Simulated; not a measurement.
# KYbSe2, a composed functional: a self-consistent calculation at fixed positions

Program: an electronic-structure code (development build), plane waves with its own PAW datasets. The cell is a known structure type with other elements put in, at an estimated volume. It was generated, and needn't be a real material.

## Input

Lengths are in Å, energies in eV and positions fractional. Keys for the starting density, mixing and convergence are left out.

```yaml
crystal:
  lattice:
    - [4.064782, 0.0, 0.0]
    - [-2.032391, 3.520205, 0.0]
    - [0.0, -2.3468, 7.459539]
  atoms:
    - { symbol: K, position: [0.0, 0.0, 0.0] }
    - { symbol: Yb, position: [0.5, 0.0, 0.5] }
    - { symbol: Se, position: [0.23346, 0.46692, 0.70038] }
    - { symbol: Se, position: [0.76654, 0.53308, 0.29962] }
kpoints:
  mp_grid: { grid: [5, 5, 3], shift: [0.0, 0.0, 0.0] }
magnetization:
  spin_polarized: false
scf:
  occupations: { method: fermi_dirac }
  lower_state_search: "off"
hamiltonian:
  pseudopotentials: { kind: paw }
  xc: { exchange: rpw86, correlation: pbe }
basis:
  ecutwfc: 420
```

## Result

- Free energy: -26431.0581 eV per cell, -6607.7645 eV per atom (its zero depends on the PAW datasets)
- Energy extrapolated to zero smearing: -26430.9661 eV per cell
- Valence electrons: 65
- k-points at the start of the run: 24
- Spin: not polarised

Electrons near each atom are the smooth valence density's integral over a sphere (radii in Å: K 1.40, Yb 1.40, Se 1.40). The spheres may overlap, only waves up to 11 Å⁻¹ are summed, and the values aren't ionic charges.

| Atom | Electrons |
|---|---|
| K 1 | 7.90 |
| Yb 2 | 22.07 |
| Se 3 | 15.14 |
| Se 4 | 15.14 |

Long-wave Fourier components of the smooth valence density, as its integral over the cell times exp(-iG·r), in electrons:

| h k l | d, Å | Re | Im |
|---|---|---|---|
| 0 0 1 | 7.460 | -23.4 | 0.00 |
| 0 0 2 | 3.730 | 4.08 | 0.00 |
| 1 0 0 | 3.477 | -9.51 | 0.00 |
| 1 -1 0 | 3.477 | -9.51 | 0.00 |
| 0 1 -1 | 3.477 | -9.51 | 0.00 |
| 1 0 1 | 2.979 | 41.3 | 0.00 |
| 1 -1 -1 | 2.979 | 41.3 | 0.00 |
| 0 1 -2 | 2.979 | 41.3 | 0.00 |
| 1 0 -2 | 2.767 | -0.62 | 0.00 |
| 1 -1 2 | 2.767 | -0.62 | 0.00 |
| 0 1 1 | 2.767 | -0.62 | 0.00 |
| 0 0 3 | 2.486 | 4.94 | 0.00 |
| 0 1 -3 | 2.367 | -22.1 | 0.00 |
| 1 0 2 | 2.367 | -22.1 | 0.00 |

This state isn't known to be the ground state.
